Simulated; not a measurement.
# C2H6, a composed functional: a self-consistent calculation at fixed positions

Program: an electronic-structure code (development build), plane waves with its own PAW datasets. The system is an isolated atom, molecule or cluster in a periodic box.

## Input

Lengths are in Å, energies in eV and positions fractional. Keys for the starting density, mixing and convergence are left out.

```yaml
crystal:
  lattice:
    - [10.165079, 0.0, 0.0]
    - [0.0, 10.817947, 0.0]
    - [0.0, 0.0, 10.69537]
  atoms:
    - { symbol: C, position: [0.464263733, 0.543790175, 0.442697715] }
    - { symbol: C, position: [0.517534647, 0.464907035, 0.542468927] }
    - { symbol: H, position: [0.395125503, 0.500083449, 0.379920444] }
    - { symbol: H, position: [0.546097768, 0.572781013, 0.375534625] }
    - { symbol: H, position: [0.411494054, 0.628720525, 0.466751107] }
    - { symbol: H, position: [0.439435893, 0.477750912, 0.624465375] }
    - { symbol: H, position: [0.521961113, 0.371279475, 0.510876401] }
    - { symbol: H, position: [0.604874497, 0.504511694, 0.564030651] }
kpoints:
  mp_grid: { grid: [1, 1, 1], shift: [0.0, 0.0, 0.0] }
magnetization:
  spin_polarized: false
scf:
  occupations: { method: fixed }
  lower_state_search: "off"
hamiltonian:
  pseudopotentials: { kind: paw }
  xc: { exchange: rpbe, correlation: pbe }
basis:
  ecutwfc: 420
```

## Result

- Free energy: -601.7517 eV per cell, -75.2190 eV per atom (its zero depends on the PAW datasets)
- Valence electrons: 14
- k-points at the start of the run: 1
- Spin: not polarised

Electrons near each atom are the smooth valence density's integral over a sphere (radii in Å: C 1.06, H 0.66). The spheres may overlap, only waves up to 11 Å⁻¹ are summed, and the values aren't ionic charges.

| Atom | Electrons |
|---|---|
| C 1 | 4.67 |
| C 2 | 4.72 |
| H 3 | 0.90 |
| H 4 | 0.83 |
| H 5 | 0.88 |
| H 6 | 0.78 |
| H 7 | 0.91 |
| H 8 | 0.99 |

Long-wave Fourier components of the smooth valence density, as its integral over the cell times exp(-iG·r), in electrons:

| h k l | d, Å | Re | Im |
|---|---|---|---|
| 0 1 0 | 10.818 | -12.5 | 0.52 |
| 0 0 1 | 10.695 | -12.1 | -0.75 |
| 1 0 0 | 10.165 | -12.6 | -0.89 |
| 0 1 1 | 7.606 | 12.0 | 0.23 |
| 0 1 -1 | 7.606 | 9.69 | -0.98 |
| 1 1 0 | 7.408 | 11.9 | 0.37 |
| 1 -1 0 | 7.408 | 10.7 | 1.13 |
| 1 0 1 | 7.368 | 10.3 | 1.31 |
| 1 0 -1 | 7.368 | 11.7 | 0.05 |
| 1 1 1 | 6.090 | -10.8 | -0.88 |
| 1 1 -1 | 6.090 | -10.0 | 0.27 |
| 1 -1 1 | 6.090 | -7.53 | -1.23 |
| 1 -1 -1 | 6.090 | -11.0 | -0.38 |
| 0 2 0 | 5.409 | 9.03 | -0.81 |

This state isn't known to be the ground state.
